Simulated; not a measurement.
# Sc2Ni10, PBE: a self-consistent calculation at fixed positions

Program: an electronic-structure code (development build), plane waves with its own PAW datasets. The cell is disordered. It was generated, and needn't be a real material.

## Input

Lengths are in Å, energies in eV and positions fractional. Keys for the starting density, mixing and convergence are left out.

```yaml
crystal:
  lattice:
    - [5.270535, -1.750327, -0.67561]
    - [-0.089327, 6.012804, -0.255556]
    - [0.029227, -0.40537, 4.721534]
  atoms:
    - { symbol: Sc, position: [0.143391, 0.6444, 0.516062] }
    - { symbol: Sc, position: [0.091386, 0.863361, 0.047033] }
    - { symbol: Ni, position: [0.892167, 0.258503, 0.184399] }
    - { symbol: Ni, position: [0.147951, 0.239298, 0.577849] }
    - { symbol: Ni, position: [0.514352, 0.786606, 0.245319] }
    - { symbol: Ni, position: [0.569819, 0.9898, 0.877429] }
    - { symbol: Ni, position: [0.66788, 0.515493, 0.398245] }
    - { symbol: Ni, position: [0.516973, 0.599658, 0.806573] }
    - { symbol: Ni, position: [0.821482, 0.360373, 0.753602] }
    - { symbol: Ni, position: [0.840959, 0.898536, 0.600808] }
    - { symbol: Ni, position: [0.460963, 0.131082, 0.405451] }
    - { symbol: Ni, position: [0.387031, 0.264157, 0.993758] }
kpoints:
  mp_grid: { grid: [4, 3, 4], shift: [0.0, 0.0, 0.5] }
magnetization:
  spin_polarized: false
scf:
  occupations: { method: fermi_dirac }
  lower_state_search: "off"
hamiltonian:
  pseudopotentials: { kind: paw }
  xc: pbe
basis:
  ecutwfc: 420
```

## Result

- Free energy: -62666.1063 eV per cell, -5222.1755 eV per atom (its zero depends on the PAW datasets)
- Energy extrapolated to zero smearing: -62665.8611 eV per cell
- Valence electrons: 202
- k-points at the start of the run: 24
- Spin: not polarised

Electrons near each atom are the smooth valence density's integral over a sphere (radii in Å: Sc 1.40, Ni 1.38). The spheres may overlap, only waves up to 11 Å⁻¹ are summed, and the values aren't ionic charges.

| Atom | Electrons |
|---|---|
| Sc 1 | 10.06 |
| Sc 2 | 9.82 |
| Ni 3 | 17.85 |
| Ni 4 | 18.11 |
| Ni 5 | 18.19 |
| Ni 6 | 18.24 |
| Ni 7 | 18.28 |
| Ni 8 | 18.12 |
| Ni 9 | 17.97 |
| Ni 10 | 18.13 |
| Ni 11 | 18.16 |
| Ni 12 | 18.03 |

Long-wave Fourier components of the smooth valence density, as the integral over the cell of the density times exp(-iG·r), in electrons:

| h k l | d, Å | Re | Im |
|---|---|---|---|
| 0 1 0 | 5.621 | 3.44 | -21.9 |
| 1 0 0 | 5.248 | -32.0 | 23.4 |
| 1 -1 0 | 4.707 | 5.39 | 7.10 |
| 0 0 1 | 4.656 | -13.1 | 8.92 |
| 0 1 -1 | 3.918 | 5.64 | 0.88 |
| 1 0 -1 | 3.747 | -11.2 | -12.6 |
| 1 -1 1 | 3.336 | -19.4 | 16.1 |
| 0 1 1 | 3.325 | 7.78 | -7.49 |
| 1 1 0 | 3.319 | -11.0 | -22.6 |
| 1 -1 -1 | 3.285 | -6.81 | -7.22 |
| 1 0 1 | 3.267 | -21.6 | 1.43 |
| 1 1 -1 | 2.974 | 22.1 | 3.55 |
| 1 -2 0 | 2.920 | 7.14 | -1.55 |
| 0 2 0 | 2.811 | -22.6 | 6.98 |

This state isn't known to be the ground state. Spin polarisation was switched off, and a magnetic state may lie much lower.
